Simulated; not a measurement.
# SnSi2O6Mg, r2SCAN with spin-orbit coupling: a self-consistent calculation at fixed positions

Program: an electronic-structure code (development build), plane waves with its own PAW datasets. The cell is a known structure type with other elements put in, then strained and with its atoms displaced. It was generated, and needn't be a real material.

## Input

Lengths are in Å, energies in eV and positions fractional. Keys for the starting density, mixing and convergence are left out.

```yaml
crystal:
  lattice:
    - [2.601071, 4.304345, 0.069034]
    - [-2.603184, 4.305565, 0.062837]
    - [-2.595928, 1.516089, 5.64663]
  atoms:
    - { symbol: Sn, position: [0.500945, 0.99283, 0.513038] }
    - { symbol: Si, position: [0.252199, 0.448993, 0.823301] }
    - { symbol: Si, position: [0.727519, 0.551595, 0.182783] }
    - { symbol: O, position: [0.533718, 0.246349, 0.740879] }
    - { symbol: O, position: [0.221824, 0.803086, 0.718721] }
    - { symbol: O, position: [0.962971, 0.484313, 0.736352] }
    - { symbol: O, position: [0.493715, 0.741141, 0.264202] }
    - { symbol: O, position: [0.792349, 0.194186, 0.284198] }
    - { symbol: O, position: [0.018717, 0.51104, 0.263297] }
    - { symbol: Mg, position: [0.00773, 0.001022, 0.005445] }
kpoints:
  mp_grid: { grid: [4, 5, 3], shift: [0.5, 0.0, 0.0] }
magnetization:
  noncollinear: true
  spin_orbit: true
scf:
  occupations: { method: fermi_dirac }
hamiltonian:
  pseudopotentials: { kind: paw_fr }
  xc: r2scan
basis:
  ecutwfc: 500
```

## Result

- Free energy: -12644.1590 eV per cell, -1264.4159 eV per atom (its zero depends on the PAW datasets)
- Energy extrapolated to zero smearing: -12644.1534 eV per cell
- Valence electrons: 68
- k-points at the start of the run: 30
- Spin: spinor wavefunctions, with every site's spin moment under 0.01 μB

Electrons near each atom are the smooth valence density's integral over a sphere (radii in Å: Sn 1.40, Si 1.40, O 0.95, Mg 1.40). The spheres may overlap, only waves up to 11 Å⁻¹ are summed, and the values aren't ionic charges.

| Atom | Electrons |
|---|---|
| Sn 1 | 12.03 |
| Si 2 | 7.73 |
| Si 3 | 9.10 |
| O 4 | 5.84 |
| O 5 | 5.88 |
| O 6 | 5.95 |
| O 7 | 6.00 |
| O 8 | 5.91 |
| O 9 | 5.95 |
| Mg 10 | 8.81 |

Long-wave Fourier components of the smooth valence density, as its integral over the cell times exp(-iG·r), in electrons:

| h k l | d, Å | Re | Im |
|---|---|---|---|
| 0 0 1 | 5.626 | -4.85 | 0.55 |
| 1 0 0 | 4.324 | -0.20 | 1.09 |
| 0 1 1 | 4.321 | -0.74 | 0.36 |
| 1 1 0 | 4.141 | -1.13 | -2.04 |
| 0 1 0 | 3.918 | 7.31 | 0.23 |
| 1 0 -1 | 3.910 | 6.97 | 0.63 |
| 1 1 1 | 3.881 | 6.48 | -0.27 |
| 1 0 1 | 3.090 | 22.8 | -1.76 |
| 0 1 2 | 3.084 | 25.5 | -1.48 |
| 1 1 -1 | 2.969 | 20.8 | 0.63 |
| 0 0 2 | 2.813 | -12.3 | -1.25 |
| 1 1 2 | 2.695 | -1.77 | 1.17 |
| 0 1 -1 | 2.673 | -2.67 | -1.15 |
| 1 0 -2 | 2.668 | -0.17 | -2.09 |

This state isn't known to be the ground state.
